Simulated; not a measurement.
# Yb2Se6La2, PBE: a self-consistent calculation at fixed positions

Program: an electronic-structure code (development build), plane waves with its own PAW datasets. The cell is a known structure type with other elements put in, then strained and with its atoms displaced. It was generated, and needn't be a real material.

## Input

Lengths are in Å, energies in eV and positions fractional. Keys for the starting density, mixing and convergence are left out.

```yaml
crystal:
  lattice:
    - [4.113399, 0.000143, 0.000869]
    - [2.05647, -6.6228, 0.002135]
    - [-0.002108, 0.00256, -9.978069]
  atoms:
    - { symbol: Yb, position: [0.973418, 0.027994, 0.029284] }
    - { symbol: Yb, position: [0.982807, 0.02046, 0.503852] }
    - { symbol: Se, position: [0.326665, 0.300492, 0.932373] }
    - { symbol: Se, position: [0.641322, 0.723026, 0.441609] }
    - { symbol: Se, position: [0.620181, 0.762249, 0.059169] }
    - { symbol: Se, position: [0.369406, 0.274744, 0.572389] }
    - { symbol: Se, position: [0.107948, 0.855271, 0.76476] }
    - { symbol: Se, position: [0.884174, 0.155102, 0.283901] }
    - { symbol: La, position: [0.732831, 0.485565, 0.738052] }
    - { symbol: La, position: [0.266315, 0.484205, 0.240538] }
kpoints:
  mp_grid: { grid: [5, 3, 2], shift: [0.0, 0.0, 0.5] }
magnetization:
  spin_polarized: false
scf:
  occupations: { method: fermi_dirac }
  lower_state_search: "off"
hamiltonian:
  pseudopotentials: { kind: paw }
  xc: pbe
basis:
  ecutwfc: 420
```

## Result

- Free energy: -72921.0577 eV per cell, -7292.1058 eV per atom (its zero depends on the PAW datasets)
- Energy extrapolated to zero smearing: -72920.8559 eV per cell
- Valence electrons: 166
- k-points at the start of the run: 15
- Spin: not polarised

Electrons near each atom are the smooth valence density's integral over a sphere (radii in Å: Yb 1.40, Se 1.40, La 1.40). The spheres may overlap, only waves up to 11 Å⁻¹ are summed, and the values aren't ionic charges.

| Atom | Electrons |
|---|---|
| Yb 1 | 22.08 |
| Yb 2 | 22.20 |
| Se 3 | 15.07 |
| Se 4 | 14.99 |
| Se 5 | 15.05 |
| Se 6 | 15.15 |
| Se 7 | 14.99 |
| Se 8 | 15.33 |
| La 9 | 8.14 |
| La 10 | 8.09 |

Long-wave Fourier components of the smooth valence density, as its integral over the cell times exp(-iG·r), in electrons:

| h k l | d, Å | Re | Im |
|---|---|---|---|
| 0 0 1 | 9.978 | -2.20 | -1.33 |
| 0 1 0 | 6.623 | 35.0 | -8.04 |
| 0 1 -1 | 5.519 | 1.40 | 7.75 |
| 0 1 1 | 5.517 | -1.50 | -1.67 |
| 0 0 2 | 4.989 | 36.9 | -2.56 |
| 0 1 -2 | 3.986 | 28.0 | 3.44 |
| 0 1 2 | 3.984 | 28.9 | -6.85 |
| 1 0 0 | 3.928 | 23.3 | 3.66 |
| 1 1 0 | 3.928 | 28.8 | 0.35 |
| 1 1 -1 | 3.656 | 5.80 | 4.39 |
| 1 0 -1 | 3.656 | -20.8 | -2.72 |
| 1 0 1 | 3.655 | 20.3 | -7.39 |
| 1 1 1 | 3.655 | -13.3 | -0.19 |
| 0 0 3 | 3.326 | 2.37 | -7.96 |

This state isn't known to be the ground state.
